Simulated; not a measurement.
# Se4Pr2Rb2, r2SCAN: a self-consistent calculation at fixed positions

Program: an electronic-structure code (development build), plane waves with its own PAW datasets. The cell is a known structure type with other elements put in, at an estimated volume. It was generated, and needn't be a real material.

## Input

Lengths are in Å, energies in eV and positions fractional. Keys for the starting density, mixing and convergence are left out.

```yaml
crystal:
  lattice:
    - [2.102277, 3.641255, 0.0]
    - [6.306831, -3.641255, 0.0]
    - [0.0, -2.4275, 8.014585]
  atoms:
    - { symbol: Se, position: [0.347685, 0.884105, 0.69537] }
    - { symbol: Se, position: [0.847685, 0.384105, 0.69537] }
    - { symbol: Se, position: [0.152315, 0.615895, 0.30463] }
    - { symbol: Se, position: [0.652315, 0.115895, 0.30463] }
    - { symbol: Pr, position: [0.25, 0.25, 0.5], spin: 2.0 }
    - { symbol: Pr, position: [0.75, 0.75, 0.5], spin: 2.0 }
    - { symbol: Rb, position: [0.0, 0.0, 0.0] }
    - { symbol: Rb, position: [0.5, 0.5, 0.0] }
kpoints:
  mp_grid: { grid: [5, 3, 3], shift: [0.5, 0.0, 0.5] }
magnetization:
  spin_polarized: true
scf:
  occupations: { method: fermi_dirac }
hamiltonian:
  pseudopotentials: { kind: paw }
  xc: r2scan
basis:
  ecutwfc: 500
```

## Result

- Free energy: -42381.8607 eV per cell, -5297.7326 eV per atom (its zero depends on the PAW datasets)
- Energy extrapolated to zero smearing: -42381.8533 eV per cell
- Valence electrons: 108
- k-points at the start of the run: 23 (the crystal's symmetry wasn't imposed)
- Spin: collinear
- Total spin moment of the cell: about 4.0 μB

Electrons near each atom are the smooth valence density's integral over a sphere (radii in Å: Se 1.40, Pr 1.40, Rb 1.40). The spheres may overlap, only waves up to 11 Å⁻¹ are summed, and the values aren't ionic charges. The spin moments are the program's own, from other spheres that don't overlap.

| Atom | Electrons | Spin moment, μB |
|---|---|---|
| Se 1 | 15.19 | -0.04 |
| Se 2 | 15.19 | -0.04 |
| Se 3 | 15.19 | -0.04 |
| Se 4 | 15.19 | -0.04 |
| Pr 5 | 10.41 | 2.02 |
| Pr 6 | 10.41 | 2.02 |
| Rb 7 | 7.44 | 0.00 |
| Rb 8 | 7.44 | 0.00 |

Long-wave Fourier components of the smooth valence density, as its integral over the cell times exp(-iG·r), in electrons:

| h k l | d, Å | Re | Im |
|---|---|---|---|
| 0 0 1 | 8.015 | -27.3 | 0.00 |
| 0 0 2 | 4.007 | -13.3 | 0.00 |
| 1 -1 -1 | 3.600 | 1.92 | 0.00 |
| 0 2 0 | 3.600 | 1.92 | 0.00 |
| 1 1 0 | 3.600 | 1.92 | 0.00 |
| 1 -1 0 | 3.485 | -23.4 | 0.00 |
| 0 2 1 | 3.485 | -23.4 | 0.00 |
| 1 1 -1 | 3.485 | -23.4 | 0.00 |
| 1 -1 -2 | 3.114 | 60.9 | 0.00 |
| 0 2 -1 | 3.114 | 60.9 | 0.00 |
| 1 1 1 | 3.114 | 60.9 | 0.00 |
| 1 -1 1 | 2.903 | 20.5 | 0.00 |
| 0 2 2 | 2.903 | 20.5 | 0.00 |
| 1 1 -2 | 2.903 | 20.5 | 0.00 |

This state isn't known to be the ground state. An open f shell has many self-consistent states, and a run often ends in a higher one.
